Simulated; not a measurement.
# Rh2LuSi2, PBE: a self-consistent calculation at fixed positions

Program: an electronic-structure code (development build), plane waves with its own PAW datasets. The cell matches entry 1537999 of the Crystallography Open Database, at 1.036 times its volume per atom.

## Input

Lengths are in Å, energies in eV and positions fractional. Keys for the starting density, mixing and convergence are left out.

```yaml
crystal:
  lattice:
    - [0.0, 4.047485, 0.0]
    - [4.047485, 0.0, 0.0]
    - [2.023743, 2.023743, -4.993585]
  atoms:
    - { symbol: Rh, position: [0.75, 0.25, 0.5] }
    - { symbol: Rh, position: [0.25, 0.75, 0.5] }
    - { symbol: Lu, position: [0.0, 0.0, 0.0] }
    - { symbol: Si, position: [0.362, 0.362, 0.276] }
    - { symbol: Si, position: [0.638, 0.638, 0.724] }
kpoints:
  mp_grid: { grid: [5, 5, 4], shift: [0.5, 0.5, 0.5] }
magnetization:
  spin_polarized: false
scf:
  occupations: { method: cold, width: 0.1244 }
  lower_state_search: "off"
hamiltonian:
  pseudopotentials: { kind: paw }
  xc: pbe
basis:
  ecutwfc: 420
```

## Result

- Free energy: -28814.6405 eV per cell, -5762.9281 eV per atom (its zero depends on the PAW datasets)
- Energy extrapolated to zero smearing: -28814.6367 eV per cell
- Valence electrons: 67
- k-points at the start of the run: 30
- Spin: not polarised

Electrons near each atom are the smooth valence density's integral over a sphere (radii in Å: Rh 1.40, Lu 1.40, Si 1.40). The spheres may overlap, only waves up to 11 Å⁻¹ are summed, and the values aren't ionic charges.

| Atom | Electrons |
|---|---|
| Rh 1 | 16.75 |
| Rh 2 | 16.75 |
| Lu 3 | 22.76 |
| Si 4 | 4.04 |
| Si 5 | 4.04 |

Long-wave Fourier components of the smooth valence density, as its integral over the cell times exp(-iG·r), in electrons:

| h k l | d, Å | Re | Im |
|---|---|---|---|
| 0 0 1 | 4.994 | -8.02 | 0.00 |
| 0 1 0 | 3.751 | 16.9 | 0.00 |
| 0 1 1 | 3.751 | 16.9 | 0.00 |
| 1 0 0 | 3.751 | 16.9 | 0.00 |
| 1 0 1 | 3.751 | 16.9 | 0.00 |
| 1 1 1 | 2.862 | -2.12 | 0.00 |
| 1 -1 0 | 2.862 | -2.12 | 0.00 |
| 0 1 -1 | 2.571 | 16.6 | 0.00 |
| 1 0 -1 | 2.571 | 16.6 | 0.00 |
| 0 1 2 | 2.571 | 16.6 | 0.00 |
| 1 0 2 | 2.571 | 16.6 | 0.00 |
| 0 0 2 | 2.497 | 31.9 | 0.00 |
| 1 1 0 | 2.483 | 32.7 | 0.00 |
| 1 1 2 | 2.483 | 32.7 | 0.00 |

This state isn't known to be the ground state.
